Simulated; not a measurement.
# Ca3SBi2, a composed functional: a self-consistent calculation at fixed positions

Program: an electronic-structure code (development build), plane waves with its own PAW datasets. The cell is a known structure type with other elements put in, then strained and with its atoms displaced. It was generated, and needn't be a real material.

## Input

Lengths are in Å, energies in eV and positions fractional. Keys for the starting density, mixing and convergence are left out.

```yaml
crystal:
  lattice:
    - [2.480004, 4.208779, 0.03791]
    - [-2.402276, 4.163903, 0.142231]
    - [-0.165535, 0.165034, 7.862354]
  atoms:
    - { symbol: Ca, position: [0.335292, 0.317061, 0.647927] }
    - { symbol: Ca, position: [0.676308, 0.672083, 0.355678] }
    - { symbol: Ca, position: [0.973474, 0.010713, 0.49738] }
    - { symbol: S, position: [0.990066, 0.01535, 0.993611] }
    - { symbol: Bi, position: [0.327916, 0.340872, 0.252584] }
    - { symbol: Bi, position: [0.660646, 0.669138, 0.757879] }
kpoints:
  mp_grid: { grid: [3, 3, 1], shift: [0, 0, 0] }
magnetization:
  spin_polarized: false
scf:
  occupations: { method: fermi_dirac, width: 0.0212 }
hamiltonian:
  pseudopotentials: { kind: paw }
  xc: { exchange: pbe, correlation: pbe, exx: { coeff: 0.054 } }
basis:
  ecutwfc: 420
```

## Result

The hybrid ran on the mesh above. Its free energy and density were then corrected to a 4×4×3 mesh, by adding the change that a PBE run showed between the two meshes.

- Free energy: -31145.6686 eV per cell, -5190.9448 eV per atom (its zero depends on the PAW datasets)
- Valence electrons: 66
- k-points at the start of the run: 5
- Spin: not polarised

Electrons near each atom are the smooth valence density's integral over a sphere (radii in Å: Ca 1.40, S 1.32, Bi 1.40). The spheres may overlap, only waves up to 11 Å⁻¹ are summed, and the values aren't ionic charges.

| Atom | Electrons |
|---|---|
| Ca 1 | 8.71 |
| Ca 2 | 8.72 |
| Ca 3 | 8.63 |
| S 4 | 4.97 |
| Bi 5 | 13.03 |
| Bi 6 | 13.00 |

Long-wave Fourier components of the smooth valence density, as its integral over the cell times exp(-iG·r), in electrons:

| h k l | d, Å | Re | Im |
|---|---|---|---|
| 0 0 1 | 7.851 | -13.9 | 0.17 |
| 1 0 0 | 4.251 | -6.49 | 1.29 |
| 1 1 0 | 4.183 | -7.43 | 0.55 |
| 0 1 0 | 4.178 | -6.05 | -0.74 |
| 0 0 2 | 3.926 | -13.0 | 1.94 |
| 0 1 1 | 3.781 | -6.87 | 1.53 |
| 1 0 -1 | 3.763 | 8.61 | 0.38 |
| 1 1 1 | 3.760 | 10.2 | -1.16 |
| 1 0 1 | 3.714 | -6.84 | -1.51 |
| 1 1 -1 | 3.627 | -6.83 | -1.31 |
| 0 1 -1 | 3.602 | 7.59 | -0.19 |
| 0 1 2 | 2.948 | 7.16 | -1.03 |
| 1 1 2 | 2.926 | 25.9 | 0.09 |
| 1 0 -2 | 2.907 | 26.4 | 1.37 |

This state isn't known to be the ground state.
